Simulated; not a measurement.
# Co7IrC4, a composed functional: a self-consistent calculation at fixed positions

Program: an electronic-structure code (development build), plane waves with its own PAW datasets. The cell is a crystal's, with a point defect. It was generated, and needn't be a real material.

## Input

Lengths are in Å, energies in eV and positions fractional. Keys for the starting density, mixing and convergence are left out.

```yaml
crystal:
  lattice:
    - [5.719318, 0.000347, -0.024684]
    - [0.000266, 4.469179, 0.049288]
    - [-0.018621, 0.048448, 4.382301]
  atoms:
    - { symbol: Co, position: [0.015019, 0.354011, 0.282934] }
    - { symbol: Co, position: [0.47732, 0.299311, 0.223957] }
    - { symbol: Co, position: [0.240733, 0.127738, 0.780528] }
    - { symbol: Co, position: [0.739257, 0.202855, 0.778839] }
    - { symbol: Co, position: [0.950522, 0.6409, 0.753429] }
    - { symbol: Ir, position: [0.480917, 0.683226, 0.741916] }
    - { symbol: Co, position: [0.227838, 0.878365, 0.213791] }
    - { symbol: Co, position: [0.747985, 0.852099, 0.248368] }
    - { symbol: C, position: [0.001067, 0.031358, 0.981225] }
    - { symbol: C, position: [0.471628, 0.999465, 0.976898] }
    - { symbol: C, position: [0.242507, 0.462018, 0.494408] }
    - { symbol: C, position: [0.722711, 0.47081, 0.498748] }
kpoints:
  mp_grid: { grid: [3, 4, 4], shift: [0.5, 0.5, 0.5] }
magnetization:
  spin_polarized: false
scf:
  occupations: { method: fermi_dirac, width: 0.0426 }
  lower_state_search: "off"
hamiltonian:
  pseudopotentials: { kind: paw }
  xc: { exchange: slater, correlation: pbe }
basis:
  ecutwfc: 420
```

## Result

- Free energy: -47759.4439 eV per cell, -3979.9537 eV per atom (its zero depends on the PAW datasets)
- Energy extrapolated to zero smearing: -47759.4057 eV per cell
- Valence electrons: 152
- k-points at the start of the run: 24
- Spin: not polarised

Electrons near each atom are the smooth valence density's integral over a sphere (radii in Å: Co 1.39, Ir 1.40, C 1.06). The spheres may overlap, only waves up to 11 Å⁻¹ are summed, and the values aren't ionic charges.

| Atom | Electrons |
|---|---|
| Co 1 | 17.80 |
| Co 2 | 17.75 |
| Co 3 | 18.57 |
| Co 4 | 17.95 |
| Co 5 | 17.30 |
| Ir 6 | 16.84 |
| Co 7 | 17.88 |
| Co 8 | 17.17 |
| C 9 | 4.36 |
| C 10 | 4.99 |
| C 11 | 4.24 |
| C 12 | 4.30 |

Long-wave Fourier components of the smooth valence density, as its integral over the cell times exp(-iG·r), in electrons:

| h k l | d, Å | Re | Im |
|---|---|---|---|
| 1 0 0 | 5.719 | 1.93 | -1.18 |
| 0 1 0 | 4.468 | 5.94 | -6.84 |
| 0 0 1 | 4.381 | 7.88 | -0.59 |
| 1 1 0 | 3.522 | -9.21 | -5.52 |
| 1 -1 0 | 3.521 | -2.53 | -11.1 |
| 1 0 -1 | 3.493 | 2.13 | -3.28 |
| 1 0 1 | 3.464 | -8.84 | -3.51 |
| 0 1 1 | 3.163 | 13.6 | -5.88 |
| 0 1 -1 | 3.094 | 15.9 | 2.85 |
| 2 0 0 | 2.860 | -5.47 | 3.58 |
| 1 -1 -1 | 2.775 | -4.97 | -1.66 |
| 1 1 1 | 2.761 | 12.8 | 5.08 |
| 1 1 -1 | 2.729 | -4.82 | -3.23 |
| 1 -1 1 | 2.715 | 4.50 | -13.6 |

This state isn't known to be the ground state.
